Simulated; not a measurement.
# V4Na4O8, LDA: a self-consistent calculation at fixed positions

Program: an electronic-structure code (development build), plane waves with its own PAW datasets. The cell is a known structure type with other elements put in, then strained and with its atoms displaced. It was generated, and needn't be a real material.

## Input

Lengths are in Å, energies in eV and positions fractional. Keys for the starting density, mixing and convergence are left out.

```yaml
crystal:
  lattice:
    - [-0.079659, 6.206207, 3.015378]
    - [4.595533, -0.012159, 3.01788]
    - [4.743852, 0.003822, -3.044933]
  atoms:
    - { symbol: V, position: [0.619908, 0.694853, 0.062172] }
    - { symbol: V, position: [0.373371, 0.313113, 0.937584] }
    - { symbol: Na, position: [0.137278, 0.439087, 0.318665] }
    - { symbol: Na, position: [0.877753, 0.562172, 0.695457] }
    - { symbol: V, position: [0.097002, 0.966589, 0.787525] }
    - { symbol: V, position: [0.906156, 0.046458, 0.198546] }
    - { symbol: O, position: [0.61488, 0.939778, 0.267845] }
    - { symbol: O, position: [0.617136, 0.440704, 0.839286] }
    - { symbol: O, position: [0.366537, 0.088696, 0.709622] }
    - { symbol: O, position: [0.360372, 0.561057, 0.131446] }
    - { symbol: Na, position: [0.630136, 0.175302, 0.57595] }
    - { symbol: Na, position: [0.381754, 0.827764, 0.438743] }
    - { symbol: O, position: [0.128321, 0.179754, 0.060104] }
    - { symbol: O, position: [0.113914, 0.703363, 0.568285] }
    - { symbol: O, position: [0.869846, 0.85407, 0.93463] }
    - { symbol: O, position: [0.870906, 0.296655, 0.41857] }
kpoints:
  mp_grid: { grid: [3, 4, 4], shift: [0.0, 0.5, 0.0] }
magnetization:
  spin_polarized: false
scf:
  occupations: { method: fermi_dirac }
  lower_state_search: "off"
hamiltonian:
  pseudopotentials: { kind: paw }
  xc: lda
basis:
  ecutwfc: 420
```

## Result

- Free energy: -21758.7348 eV per cell, -1359.9209 eV per atom (its zero depends on the PAW datasets)
- Energy extrapolated to zero smearing: -21758.4641 eV per cell
- Valence electrons: 136
- k-points at the start of the run: 24
- Spin: not polarised

Electrons near each atom are the smooth valence density's integral over a sphere (radii in Å: V 1.40, Na 1.40, O 0.95). The spheres may overlap, only waves up to 11 Å⁻¹ are summed, and the values aren't ionic charges.

| Atom | Electrons |
|---|---|
| V 1 | 12.09 |
| V 2 | 12.34 |
| Na 3 | 8.80 |
| Na 4 | 8.76 |
| V 5 | 12.22 |
| V 6 | 12.25 |
| O 7 | 5.61 |
| O 8 | 5.59 |
| O 9 | 5.62 |
| O 10 | 5.61 |
| Na 11 | 8.85 |
| Na 12 | 8.76 |
| O 13 | 5.62 |
| O 14 | 5.62 |
| O 15 | 5.63 |
| O 16 | 5.61 |

Long-wave Fourier components of the smooth valence density, as the integral over the cell of the density times exp(-iG·r), in electrons:

| h k l | d, Å | Re | Im |
|---|---|---|---|
| 1 0 0 | 6.214 | 2.22 | -1.22 |
| 0 0 1 | 4.763 | 10.1 | 1.42 |
| 1 0 -1 | 4.751 | -9.86 | -0.04 |
| 0 1 1 | 4.668 | 0.14 | -0.47 |
| 0 1 0 | 4.665 | 7.41 | -2.05 |
| 1 1 0 | 4.648 | 3.51 | 1.01 |
| 1 -1 -1 | 3.736 | 2.75 | 1.13 |
| 1 1 1 | 3.729 | -2.17 | 1.25 |
| 1 0 1 | 3.233 | -2.80 | 0.37 |
| 2 0 -1 | 3.222 | 0.44 | 0.45 |
| 1 -1 0 | 3.204 | 10.5 | 2.10 |
| 2 1 0 | 3.187 | 11.2 | 2.47 |
| 2 0 0 | 3.107 | 5.52 | -0.09 |
| 1 1 -1 | 3.031 | 1.86 | 0.02 |

This state isn't known to be the ground state.
